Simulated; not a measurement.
# O4ClGdBi2, PBE: a self-consistent calculation at fixed positions

Program: an electronic-structure code (development build), plane waves with its own PAW datasets. The cell is a known structure type with other elements put in, then strained and with its atoms displaced. It was generated, and needn't be a real material.

## Input

Lengths are in Å, energies in eV and positions fractional. Keys for the starting density, mixing and convergence are left out.

```yaml
crystal:
  lattice:
    - [3.858877, 0.054869, 0.002169]
    - [0.054869, 3.882573, -0.011445]
    - [0.005107, -0.026945, 8.98989]
  atoms:
    - { symbol: O, position: [0.477126, 0.008971, 0.851523] }
    - { symbol: O, position: [0.994733, 0.512573, 0.847296] }
    - { symbol: O, position: [0.533114, 0.992797, 0.149568] }
    - { symbol: O, position: [0.987691, 0.492695, 0.147931] }
    - { symbol: Cl, position: [0.988131, 0.01437, 0.49841] }
    - { symbol: Gd, position: [0.019577, 0.980358, 0.980786] }
    - { symbol: Bi, position: [0.521461, 0.498409, 0.722222] }
    - { symbol: Bi, position: [0.4779, 0.547887, 0.259635] }
kpoints:
  mp_grid: { grid: [5, 5, 2], shift: [0.5, 0.0, 0.0] }
magnetization:
  spin_polarized: false
scf:
  occupations: { method: fermi_dirac }
  lower_state_search: "off"
hamiltonian:
  pseudopotentials: { kind: paw }
  xc: pbe
basis:
  ecutwfc: 420
```

## Result

- Free energy: -37471.9973 eV per cell, -4683.9997 eV per atom (its zero depends on the PAW datasets)
- Energy extrapolated to zero smearing: -37471.6493 eV per cell
- Valence electrons: 79
- k-points at the start of the run: 26
- Spin: not polarised

Electrons near each atom are the smooth valence density's integral over a sphere (radii in Å: O 0.95, Cl 1.28, Gd 1.40, Bi 1.40). The spheres may overlap, only waves up to 11 Å⁻¹ are summed, and the values aren't ionic charges.

| Atom | Electrons |
|---|---|
| O 1 | 5.73 |
| O 2 | 5.74 |
| O 3 | 5.73 |
| O 4 | 5.70 |
| Cl 5 | 6.17 |
| Gd 6 | 16.06 |
| Bi 7 | 12.71 |
| Bi 8 | 12.91 |

Long-wave Fourier components of the smooth valence density, as its integral over the cell times exp(-iG·r), in electrons:

| h k l | d, Å | Re | Im |
|---|---|---|---|
| 0 0 1 | 8.990 | 20.6 | 1.77 |
| 0 0 2 | 4.495 | -8.78 | 0.91 |
| 0 1 0 | 3.881 | -1.79 | 4.01 |
| 1 0 0 | 3.858 | -1.88 | -0.36 |
| 0 1 -1 | 3.571 | 7.34 | 0.73 |
| 0 1 1 | 3.556 | 12.3 | 2.81 |
| 1 0 1 | 3.547 | 9.04 | 0.21 |
| 1 0 -1 | 3.543 | 10.4 | -3.00 |
| 0 0 3 | 2.997 | -5.44 | 4.27 |
| 0 1 -2 | 2.946 | 28.8 | -5.61 |
| 1 0 2 | 2.929 | 30.3 | 2.90 |
| 0 1 2 | 2.929 | 27.3 | 3.03 |
| 1 0 -2 | 2.926 | 25.3 | -5.11 |
| 1 1 0 | 2.776 | 10.1 | -2.08 |

This state isn't known to be the ground state.
